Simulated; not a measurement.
# Si4Bi4La4, a composed functional: a self-consistent calculation at fixed positions

Program: an electronic-structure code (development build), plane waves with its own PAW datasets. The cell is disordered. It was generated, and needn't be a real material.

## Input

Lengths are in Å, energies in eV and positions fractional. Keys for the starting density, mixing and convergence are left out.

```yaml
crystal:
  lattice:
    - [6.181451, -0.531395, 0.371489]
    - [0.090101, 7.703046, -1.023682]
    - [-0.093759, 0.713922, 7.545133]
  atoms:
    - { symbol: Si, position: [0.596207, 0.78445, 0.165966] }
    - { symbol: Si, position: [0.777, 0.650384, 0.894972] }
    - { symbol: Si, position: [0.667806, 0.682352, 0.580568] }
    - { symbol: Si, position: [0.614178, 0.494813, 0.303146] }
    - { symbol: Bi, position: [0.392091, 0.47131, 0.993236] }
    - { symbol: Bi, position: [0.067257, 0.240419, 0.793981] }
    - { symbol: Bi, position: [0.420121, 0.164424, 0.216058] }
    - { symbol: Bi, position: [0.974658, 0.342209, 0.170913] }
    - { symbol: La, position: [0.958628, 0.975417, 0.393091] }
    - { symbol: La, position: [0.577351, 0.258457, 0.630648] }
    - { symbol: La, position: [0.179726, 0.568734, 0.520355] }
    - { symbol: La, position: [0.225195, 0.862779, 0.920896] }
kpoints:
  mp_grid: { grid: [3, 3, 3], shift: [0.5, 0.0, 0.5] }
magnetization:
  spin_polarized: false
scf:
  occupations: { method: fermi_dirac }
  lower_state_search: "off"
hamiltonian:
  pseudopotentials: { kind: paw }
  xc: { exchange: r2scan, correlation: pbe }
basis:
  ecutwfc: 500
```

## Result

- Free energy: -77249.2156 eV per cell, -6437.4346 eV per atom (its zero depends on the PAW datasets)
- Energy extrapolated to zero smearing: -77249.0686 eV per cell
- Valence electrons: 120
- k-points at the start of the run: 14
- Spin: not polarised

Electrons near each atom are the smooth valence density's integral over a sphere (radii in Å: Si 1.40, Bi 1.40, La 1.40). The spheres may overlap, only waves up to 11 Å⁻¹ are summed, and the values aren't ionic charges.

| Atom | Electrons |
|---|---|
| Si 1 | 3.18 |
| Si 2 | 3.14 |
| Si 3 | 3.20 |
| Si 4 | 3.38 |
| Bi 5 | 13.00 |
| Bi 6 | 13.03 |
| Bi 7 | 12.93 |
| Bi 8 | 12.96 |
| La 9 | 8.18 |
| La 10 | 8.19 |
| La 11 | 8.18 |
| La 12 | 8.17 |

Long-wave Fourier components of the smooth valence density, as its integral over the cell times exp(-iG·r), in electrons:

| h k l | d, Å | Re | Im |
|---|---|---|---|
| 0 1 0 | 7.741 | -12.6 | -26.6 |
| 0 0 1 | 7.569 | 12.1 | -7.23 |
| 1 0 0 | 6.191 | 2.99 | -17.6 |
| 0 1 -1 | 5.509 | -2.33 | -2.06 |
| 0 1 1 | 5.320 | -11.3 | -8.31 |
| 1 -1 0 | 5.035 | 8.63 | 5.32 |
| 1 0 1 | 4.879 | -0.67 | -7.08 |
| 1 0 -1 | 4.709 | -8.78 | -16.7 |
| 1 1 0 | 4.657 | 0.97 | -1.08 |
| 1 -1 1 | 4.296 | -1.03 | 7.86 |
| 1 -1 -1 | 4.095 | 9.42 | 0.84 |
| 1 1 1 | 3.978 | 1.73 | -2.98 |
| 1 1 -1 | 3.955 | -4.64 | -19.9 |
| 0 2 0 | 3.870 | -8.55 | 3.94 |

This state isn't known to be the ground state.
